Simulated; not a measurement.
# O6Ti2Hg2, r2SCAN: a self-consistent calculation at fixed positions

Program: an electronic-structure code (development build), plane waves with its own PAW datasets. The cell is strained, with displaced atoms. It was generated, and needn't be a real material.

## Input

Lengths are in Å, energies in eV and positions fractional. Keys for the starting density, mixing and convergence are left out.

```yaml
crystal:
  lattice:
    - [2.701874, 4.635016, 0.007535]
    - [-2.68582, 4.625747, -0.023837]
    - [-2.664719, 1.530887, 4.529254]
  atoms:
    - { symbol: O, position: [0.658255, 0.08376, 0.746553] }
    - { symbol: O, position: [0.271493, 0.908866, 0.763062] }
    - { symbol: O, position: [0.853173, 0.507125, 0.74636] }
    - { symbol: O, position: [0.778838, 0.031048, 0.274992] }
    - { symbol: O, position: [0.339758, 0.900227, 0.248271] }
    - { symbol: O, position: [0.130131, 0.528006, 0.221192] }
    - { symbol: Ti, position: [0.983942, 0.017091, 0.00963] }
    - { symbol: Ti, position: [0.512446, 0.983803, 0.495893] }
    - { symbol: Hg, position: [0.278275, 0.489441, 0.763867] }
    - { symbol: Hg, position: [0.713876, 0.528963, 0.22877] }
kpoints:
  mp_grid: { grid: [4, 5, 4], shift: [0.5, 0.5, 0.5] }
magnetization:
  spin_polarized: false
scf:
  occupations: { method: fermi_dirac }
  lower_state_search: "off"
hamiltonian:
  pseudopotentials: { kind: paw }
  xc: r2scan
basis:
  ecutwfc: 500
```

## Result

- Free energy: -36080.3473 eV per cell, -3608.0347 eV per atom (its zero depends on the PAW datasets)
- Energy extrapolated to zero smearing: -36080.3473 eV per cell
- Valence electrons: 100
- k-points at the start of the run: 40
- Spin: not polarised

Electrons near each atom are the smooth valence density's integral over a sphere (radii in Å: O 0.95, Ti 1.40, Hg 1.40). The spheres may overlap, only waves up to 11 Å⁻¹ are summed, and the values aren't ionic charges.

| Atom | Electrons |
|---|---|
| O 1 | 5.72 |
| O 2 | 5.70 |
| O 3 | 5.74 |
| O 4 | 5.79 |
| O 5 | 5.79 |
| O 6 | 5.68 |
| Ti 7 | 11.88 |
| Ti 8 | 11.74 |
| Hg 9 | 18.54 |
| Hg 10 | 18.56 |

Long-wave Fourier components of the smooth valence density, as its integral over the cell times exp(-iG·r), in electrons:

| h k l | d, Å | Re | Im |
|---|---|---|---|
| 0 0 1 | 4.547 | 3.88 | -0.53 |
| 1 0 0 | 4.424 | -4.96 | 1.71 |
| 1 1 0 | 4.389 | 0.42 | 0.16 |
| 0 1 1 | 4.385 | 1.64 | -2.51 |
| 0 1 0 | 3.863 | -4.86 | 5.00 |
| 1 0 -1 | 3.835 | -6.02 | 0.37 |
| 1 1 1 | 3.825 | -5.47 | -1.04 |
| 1 0 1 | 2.764 | 30.4 | -2.48 |
| 1 1 -1 | 2.751 | 29.8 | -0.60 |
| 0 1 2 | 2.735 | 29.5 | -0.23 |
| 1 -1 -1 | 2.694 | 24.4 | 2.82 |
| 2 1 0 | 2.682 | 22.1 | 0.59 |
| 1 2 1 | 2.674 | 27.4 | -1.52 |
| 0 1 -1 | 2.365 | -7.30 | 0.56 |

This state isn't known to be the ground state.
